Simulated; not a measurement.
# La2Se4Ti2O2, r2SCAN: a self-consistent calculation at fixed positions

Program: an electronic-structure code (development build), plane waves with its own PAW datasets. The cell is a known structure type with other elements put in, at an estimated volume. It was generated, and needn't be a real material.

## Input

Lengths are in Å, energies in eV and positions fractional. Keys for the starting density, mixing and convergence are left out.

```yaml
crystal:
  lattice:
    - [0.0, 3.92919036, 0.0]
    - [5.92149293, -1.96459568, 0.0]
    - [0.02854628, 0.0, -8.53067292]
  atoms:
    - { symbol: La, position: [0.23032, 0.46064, 0.80207] }
    - { symbol: La, position: [0.76968, 0.53936, 0.19793] }
    - { symbol: Se, position: [0.95307, 0.90614, 0.80056] }
    - { symbol: Se, position: [0.04693, 0.09386, 0.19944] }
    - { symbol: Se, position: [0.64068, 0.28136, 0.53517] }
    - { symbol: Se, position: [0.35932, 0.71864, 0.46483] }
    - { symbol: Ti, position: [0.5, 0.0, 0.0] }
    - { symbol: Ti, position: [0.0, 0.0, 0.5] }
    - { symbol: O, position: [0.6629, 0.3258, 0.9418] }
    - { symbol: O, position: [0.3371, 0.6742, 0.0582] }
kpoints:
  mp_grid: { grid: [5, 3, 2], shift: [0.0, 0.0, 0.0] }
magnetization:
  spin_polarized: false
scf:
  occupations: { method: fermi_dirac }
  lower_state_search: "off"
hamiltonian:
  pseudopotentials: { kind: paw }
  xc: r2scan
basis:
  ecutwfc: 500
```

## Result

- Free energy: -40606.5267 eV per cell, -4060.6527 eV per atom (its zero depends on the PAW datasets)
- Energy extrapolated to zero smearing: -40606.4282 eV per cell
- Valence electrons: 122
- k-points at the start of the run: 16
- Spin: not polarised

Electrons near each atom are the smooth valence density's integral over a sphere (radii in Å: La 1.40, Se 1.40, Ti 1.40, O 0.95). The spheres may overlap, only waves up to 11 Å⁻¹ are summed, and the values aren't ionic charges.

| Atom | Electrons |
|---|---|
| La 1 | 8.15 |
| La 2 | 8.15 |
| Se 3 | 15.21 |
| Se 4 | 15.21 |
| Se 5 | 15.19 |
| Se 6 | 15.19 |
| Ti 7 | 11.09 |
| Ti 8 | 10.84 |
| O 9 | 5.73 |
| O 10 | 5.73 |

Long-wave Fourier components of the smooth valence density, as its integral over the cell times exp(-iG·r), in electrons:

| h k l | d, Å | Re | Im |
|---|---|---|---|
| 0 0 1 | 8.531 | -3.27 | 0.00 |
| 0 1 0 | 5.921 | 17.9 | 0.00 |
| 0 1 1 | 4.872 | 1.45 | 0.00 |
| 0 1 -1 | 4.857 | 5.05 | 0.00 |
| 0 0 2 | 4.265 | 18.5 | 0.00 |
| 1 0 0 | 3.729 | 4.01 | 0.00 |
| 1 -1 0 | 3.729 | 4.01 | 0.00 |
| 0 1 2 | 3.466 | -10.6 | 0.00 |
| 0 1 -2 | 3.455 | 10.7 | 0.00 |
| 1 0 1 | 3.418 | -2.90 | 0.00 |
| 1 -1 -1 | 3.418 | -2.90 | 0.00 |
| 1 -1 1 | 3.416 | 5.92 | 0.00 |
| 1 0 -1 | 3.416 | 5.92 | 0.00 |
| 0 2 0 | 2.961 | 4.20 | 0.00 |

This state isn't known to be the ground state.
